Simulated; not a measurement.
# C2B4Li4, PBE: a self-consistent calculation at fixed positions

Program: an electronic-structure code (development build), plane waves with its own PAW datasets. The cell is strained, with displaced atoms. It was generated, and needn't be a real material.

## Input

Lengths are in Å, energies in eV and positions fractional. Keys for the starting density, mixing and convergence are left out.

```yaml
crystal:
  lattice:
    - [4.419657, 0.041079, 0.018655]
    - [0.041079, 4.190243, -0.129715]
    - [0.032027, -0.222689, 7.305137]
  atoms:
    - { symbol: C, position: [0.97041, 0.48719, 0.201676] }
    - { symbol: C, position: [0.441007, 0.998873, 0.772558] }
    - { symbol: B, position: [0.25491, 0.503321, 0.035369] }
    - { symbol: B, position: [0.506208, 0.765255, 0.958703] }
    - { symbol: B, position: [0.782374, 0.504084, 0.032586] }
    - { symbol: B, position: [0.472664, 0.261464, 0.950889] }
    - { symbol: Li, position: [0.955349, 0.990959, 0.479664] }
    - { symbol: Li, position: [0.494707, 0.541877, 0.517528] }
    - { symbol: Li, position: [0.461769, 0.975742, 0.187627] }
    - { symbol: Li, position: [0.008768, 0.497255, 0.784054] }
kpoints:
  mp_grid: { grid: [4, 4, 3], shift: [0.0, 0.0, 0.5] }
magnetization:
  spin_polarized: false
scf:
  occupations: { method: fermi_dirac }
  lower_state_search: "off"
hamiltonian:
  pseudopotentials: { kind: paw }
  xc: pbe
basis:
  ecutwfc: 420
```

## Result

- Free energy: -1937.7068 eV per cell, -193.7707 eV per atom (its zero depends on the PAW datasets)
- Energy extrapolated to zero smearing: -1937.6738 eV per cell
- Valence electrons: 32
- k-points at the start of the run: 26
- Spin: not polarised

Electrons near each atom are the smooth valence density's integral over a sphere (radii in Å: C 1.06, B 1.15, Li 1.40). The spheres may overlap, only waves up to 11 Å⁻¹ are summed, and the values aren't ionic charges.

| Atom | Electrons |
|---|---|
| C 1 | 3.70 |
| C 2 | 3.55 |
| B 3 | 3.43 |
| B 4 | 3.21 |
| B 5 | 3.39 |
| B 6 | 3.45 |
| Li 7 | 2.38 |
| Li 8 | 2.36 |
| Li 9 | 3.06 |
| Li 10 | 2.82 |

Long-wave Fourier components of the smooth valence density, as its integral over the cell times exp(-iG·r), in electrons:

| h k l | d, Å | Re | Im |
|---|---|---|---|
| 0 0 1 | 7.295 | 8.34 | 0.60 |
| 1 0 0 | 4.419 | -3.66 | -1.03 |
| 0 1 0 | 4.184 | -3.89 | 0.87 |
| 1 0 1 | 3.796 | -1.69 | -4.15 |
| 1 0 -1 | 3.764 | -4.37 | 2.12 |
| 0 1 -1 | 3.730 | -3.85 | -2.53 |
| 0 0 2 | 3.647 | 1.83 | -1.03 |
| 0 1 1 | 3.537 | -3.38 | 1.43 |
| 1 1 0 | 3.068 | -5.19 | -1.91 |
| 1 -1 0 | 3.009 | -4.57 | -0.09 |
| 1 1 -1 | 2.868 | -5.34 | -0.41 |
| 0 1 -2 | 2.837 | -2.48 | -0.75 |
| 1 -1 1 | 2.833 | -4.84 | -0.93 |
| 1 0 2 | 2.826 | -2.19 | 0.97 |

This state isn't known to be the ground state.
